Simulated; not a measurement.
# Sb2Zr2Y, r2SCAN: a self-consistent calculation at fixed positions

Program: an electronic-structure code (development build), plane waves with its own PAW datasets. The cell is a known structure type with other elements put in, then strained and with its atoms displaced. It was generated, and needn't be a real material.

## Input

Lengths are in Å, energies in eV and positions fractional. Keys for the starting density, mixing and convergence are left out.

```yaml
crystal:
  lattice:
    - [4.494057, -0.041782, 0.095087]
    - [-2.283212, 3.94931, -0.055312]
    - [0.15938, -0.015036, 8.155402]
  atoms:
    - { symbol: Sb, position: [0.284426, 0.666539, 0.280582] }
    - { symbol: Sb, position: [0.669114, 0.289636, 0.743454] }
    - { symbol: Zr, position: [0.328139, 0.654703, 0.617697] }
    - { symbol: Zr, position: [0.660422, 0.349503, 0.387125] }
    - { symbol: "Y", position: [0.037002, 0.976598, 0.008051] }
kpoints:
  mp_grid: { grid: [5, 5, 3], shift: [0.0, 0.5, 0.5] }
magnetization:
  spin_polarized: false
scf:
  occupations: { method: fermi_dirac }
  lower_state_search: "off"
hamiltonian:
  pseudopotentials: { kind: paw }
  xc: r2scan
basis:
  ecutwfc: 500
```

## Result

- Free energy: -25250.1959 eV per cell, -5050.0392 eV per atom (its zero depends on the PAW datasets)
- Energy extrapolated to zero smearing: -25250.1311 eV per cell
- Valence electrons: 65
- k-points at the start of the run: 38
- Spin: not polarised

Electrons near each atom are the smooth valence density's integral over a sphere (radii in Å: Sb 1.40, Zr 1.40, Y 1.40). The spheres may overlap, only waves up to 11 Å⁻¹ are summed, and the values aren't ionic charges.

| Atom | Electrons |
|---|---|
| Sb 1 | 13.49 |
| Sb 2 | 13.41 |
| Zr 3 | 10.14 |
| Zr 4 | 10.18 |
| Y 5 | 8.64 |

Long-wave Fourier components of the smooth valence density, as its integral over the cell times exp(-iG·r), in electrons:

| h k l | d, Å | Re | Im |
|---|---|---|---|
| 0 0 1 | 8.150 | -9.69 | 0.00 |
| 0 0 2 | 4.075 | -12.4 | 2.47 |
| 1 -1 0 | 3.930 | -16.1 | -2.98 |
| 0 1 0 | 3.928 | -10.4 | -0.02 |
| 1 0 0 | 3.868 | -8.76 | -2.91 |
| 1 -1 1 | 3.593 | 17.1 | -3.79 |
| 0 1 -1 | 3.543 | 2.32 | -2.57 |
| 1 0 1 | 3.541 | 1.25 | -2.71 |
| 0 1 1 | 3.534 | 23.9 | 1.86 |
| 1 -1 -1 | 3.490 | 6.55 | -2.17 |
| 1 0 -1 | 3.450 | 21.9 | 3.00 |
| 1 -1 2 | 2.883 | 23.4 | -3.43 |
| 1 0 2 | 2.853 | 3.94 | -1.70 |
| 0 1 -2 | 2.833 | 4.37 | 3.86 |

This state isn't known to be the ground state.
